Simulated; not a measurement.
# Zn2CaCs2, a composed functional: a self-consistent calculation at fixed positions

Program: an electronic-structure code (development build), plane waves with its own PAW datasets. The cell is a known structure type with other elements put in, then strained and with its atoms displaced. It was generated, and needn't be a real material.

## Input

Lengths are in Å, energies in eV and positions fractional. Keys for the starting density, mixing and convergence are left out.

```yaml
crystal:
  lattice:
    - [4.901541, 0.008709, -0.010718]
    - [-2.443228, 4.143215, 0.084146]
    - [-0.018014, 0.152902, 8.235781]
  atoms:
    - { symbol: Zn, position: [0.327419, 0.677111, 0.631892] }
    - { symbol: Zn, position: [0.67805, 0.334899, 0.375834] }
    - { symbol: Ca, position: [0.965055, 0.985149, 0.00259] }
    - { symbol: Cs, position: [0.335338, 0.663796, 0.268626] }
    - { symbol: Cs, position: [0.679155, 0.319314, 0.746984] }
kpoints:
  mp_grid: { grid: [4, 4, 3], shift: [0.0, 0.0, 0.0] }
magnetization:
  spin_polarized: false
scf:
  occupations: { method: fermi_dirac }
  lower_state_search: "off"
hamiltonian:
  pseudopotentials: { kind: paw }
  xc: { exchange: b88, correlation: lda }
basis:
  ecutwfc: 420
```

## Result

- Free energy: -20075.2143 eV per cell, -4015.0429 eV per atom (its zero depends on the PAW datasets)
- Energy extrapolated to zero smearing: -20075.1543 eV per cell
- Valence electrons: 52
- k-points at the start of the run: 26
- Spin: not polarised

Electrons near each atom are the smooth valence density's integral over a sphere (radii in Å: Zn 1.40, Ca 1.40, Cs 1.40). The spheres may overlap, only waves up to 11 Å⁻¹ are summed, and the values aren't ionic charges.

| Atom | Electrons |
|---|---|
| Zn 1 | 11.18 |
| Zn 2 | 11.18 |
| Ca 3 | 8.44 |
| Cs 4 | 6.80 |
| Cs 5 | 6.81 |

Long-wave Fourier components of the smooth valence density, as its integral over the cell times exp(-iG·r), in electrons:

| h k l | d, Å | Re | Im |
|---|---|---|---|
| 0 0 1 | 8.231 | -7.81 | 0.29 |
| 1 0 0 | 4.226 | -6.89 | 1.89 |
| 1 -1 0 | 4.212 | -9.90 | 1.18 |
| 0 1 0 | 4.145 | -7.13 | 0.77 |
| 0 0 2 | 4.116 | -3.15 | 0.72 |
| 1 -1 -1 | 3.785 | 18.3 | 2.12 |
| 1 0 1 | 3.783 | 17.2 | 1.27 |
| 0 1 1 | 3.760 | 8.52 | 0.89 |
| 1 0 -1 | 3.736 | 7.78 | 1.51 |
| 1 -1 1 | 3.716 | 9.89 | -0.32 |
| 0 1 -1 | 3.648 | 17.3 | -0.27 |
| 1 -1 -2 | 2.978 | -3.93 | -0.07 |
| 0 1 2 | 2.977 | 22.7 | -1.05 |
| 1 0 2 | 2.971 | -5.72 | 1.48 |

This state isn't known to be the ground state.
